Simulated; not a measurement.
# Pt4P8, PBE: a self-consistent calculation at fixed positions

Program: an electronic-structure code (development build), plane waves with its own PAW datasets. The cell matches entry 9015002 of the Crystallography Open Database, at 0.972 times its volume per atom.

## Input

Lengths are in Å, energies in eV and positions fractional. Keys for the starting density, mixing and convergence are left out.

```yaml
crystal:
  lattice:
    - [5.642471, 0.0, 0.0]
    - [0.0, 5.642471, 0.0]
    - [0.0, 0.0, 5.642471]
  atoms:
    - { symbol: Pt, position: [0.0, 0.0, 0.0] }
    - { symbol: Pt, position: [0.5, 0.0, 0.5] }
    - { symbol: Pt, position: [0.5, 0.5, 0.0] }
    - { symbol: Pt, position: [0.0, 0.5, 0.5] }
    - { symbol: P, position: [0.394, 0.394, 0.394] }
    - { symbol: P, position: [0.106, 0.606, 0.894] }
    - { symbol: P, position: [0.894, 0.106, 0.606] }
    - { symbol: P, position: [0.606, 0.894, 0.106] }
    - { symbol: P, position: [0.606, 0.606, 0.606] }
    - { symbol: P, position: [0.894, 0.394, 0.106] }
    - { symbol: P, position: [0.106, 0.894, 0.394] }
    - { symbol: P, position: [0.394, 0.106, 0.894] }
kpoints:
  mp_grid: { grid: [3, 3, 3], shift: [0.0, 0.0, 0.0] }
magnetization:
  spin_polarized: false
scf:
  occupations: { method: fermi_dirac }
  lower_state_search: "off"
hamiltonian:
  pseudopotentials: { kind: paw }
  xc: pbe
basis:
  ecutwfc: 420
```

## Result

- Free energy: -56145.4890 eV per cell, -4678.7908 eV per atom (its zero depends on the PAW datasets)
- Energy extrapolated to zero smearing: -56145.4887 eV per cell
- Valence electrons: 112
- k-points at the start of the run: 4
- Spin: not polarised

Electrons near each atom are the smooth valence density's integral over a sphere (radii in Å: Pt 1.40, P 1.39). The spheres may overlap, only waves up to 11 Å⁻¹ are summed, and the values aren't ionic charges.

| Atom | Electrons |
|---|---|
| Pt 1 | 17.48 |
| Pt 2 | 17.48 |
| Pt 3 | 17.48 |
| Pt 4 | 17.48 |
| P 5 | 5.15 |
| P 6 | 5.15 |
| P 7 | 5.15 |
| P 8 | 5.15 |
| P 9 | 5.15 |
| P 10 | 5.15 |
| P 11 | 5.15 |
| P 12 | 5.15 |

Long-wave Fourier components of the smooth valence density, as the integral over the cell of the density times exp(-iG·r), in electrons:

| h k l | d, Å | Re | Im |
|---|---|---|---|
| 1 1 1 | 3.258 | 38.3 | 0.00 |
| 1 1 -1 | 3.258 | 38.3 | 0.00 |
| 1 -1 1 | 3.258 | 38.3 | 0.00 |
| 1 -1 -1 | 3.258 | 38.3 | 0.00 |
| 0 0 2 | 2.821 | 43.8 | 0.00 |
| 0 2 0 | 2.821 | 43.8 | 0.00 |
| 2 0 0 | 2.821 | 43.8 | 0.00 |
| 0 2 1 | 2.523 | 5.21 | 0.00 |
| 0 2 -1 | 2.523 | -5.21 | 0.00 |
| 1 0 2 | 2.523 | 5.21 | 0.00 |
| 1 0 -2 | 2.523 | -5.21 | 0.00 |
| 2 1 0 | 2.523 | 5.21 | 0.00 |
| 2 -1 0 | 2.523 | -5.21 | 0.00 |
| 1 2 1 | 2.304 | -2.94 | 0.00 |

This state isn't known to be the ground state.
